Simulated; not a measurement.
# K2O4Cr2, PBE: a self-consistent calculation at fixed positions

Program: an electronic-structure code (development build), plane waves with its own PAW datasets. The cell matches entry 1534559 of the Crystallography Open Database, at 1.015 times its volume per atom.

## Input

Lengths are in Å, energies in eV and positions fractional. Keys for the starting density, mixing and convergence are left out.

```yaml
crystal:
  lattice:
    - [0.0, 1.76637906, 11.98772002]
    - [3.05944571, 0.0, 0.0]
    - [0.0, -1.76637906, 5.99386001]
  atoms:
    - { symbol: K, position: [0.0, 0.0, 0.0] }
    - { symbol: K, position: [0.5, 0.5, 0.0] }
    - { symbol: O, position: [0.2241, 0.0, 0.2241] }
    - { symbol: O, position: [0.7241, 0.5, 0.2241] }
    - { symbol: O, position: [0.2759, 0.5, 0.7759] }
    - { symbol: O, position: [0.7759, 0.0, 0.7759] }
    - { symbol: Cr, position: [0.0, 0.5, 0.5] }
    - { symbol: Cr, position: [0.5, 0.0, 0.5] }
kpoints:
  mp_grid: { grid: [4, 6, 7], shift: [0.0, 0.5, 0.5] }
magnetization:
  spin_polarized: true
scf:
  occupations: { method: fermi_dirac }
hamiltonian:
  pseudopotentials: { kind: paw }
  xc: pbe
basis:
  ecutwfc: 420
```

## Result

- Free energy: -12105.0095 eV per cell, -1513.1262 eV per atom (its zero depends on the PAW datasets)
- Energy extrapolated to zero smearing: -12105.0094 eV per cell
- Valence electrons: 70
- k-points at the start of the run: 84 (the crystal's symmetry wasn't imposed)
- Spin: collinear
- Total spin moment of the cell: about 0.0 μB

Electrons near each atom are the smooth valence density's integral over a sphere (radii in Å: K 1.40, O 0.95, Cr 1.40). The spheres may overlap, only waves up to 11 Å⁻¹ are summed, and the values aren't ionic charges. The spin moments are the program's own, from other spheres that don't overlap.

| Atom | Electrons | Spin moment, μB |
|---|---|---|
| K 1 | 7.99 | 0.00 |
| K 2 | 7.99 | 0.00 |
| O 3 | 5.70 | -0.01 |
| O 4 | 5.70 | 0.01 |
| O 5 | 5.70 | 0.01 |
| O 6 | 5.70 | -0.01 |
| Cr 7 | 13.78 | -2.38 |
| Cr 8 | 13.78 | 2.38 |

Long-wave Fourier components of the smooth valence density, as its integral over the cell times exp(-iG·r), in electrons:

| h k l | d, Å | Re | Im |
|---|---|---|---|
| 2 0 1 | 5.994 | -20.4 | 0.00 |
| 4 0 2 | 2.997 | 18.3 | 0.00 |
| 0 0 1 | 2.621 | -5.49 | 0.00 |
| 1 1 0 | 2.621 | -5.48 | 0.00 |
| 1 -1 0 | 2.621 | -5.48 | 0.00 |
| 2 0 0 | 2.542 | 9.97 | 0.00 |
| 1 1 1 | 2.542 | 9.95 | 0.00 |
| 1 -1 1 | 2.542 | 9.95 | 0.00 |
| 2 0 2 | 2.283 | 34.0 | 0.00 |
| 3 1 1 | 2.283 | 34.0 | 0.00 |
| 3 -1 1 | 2.283 | 34.0 | 0.00 |
| 4 0 1 | 2.133 | 1.87 | 0.00 |
| 3 1 2 | 2.133 | 1.89 | 0.00 |
| 3 -1 2 | 2.133 | 1.89 | 0.00 |

This state isn't known to be the ground state.
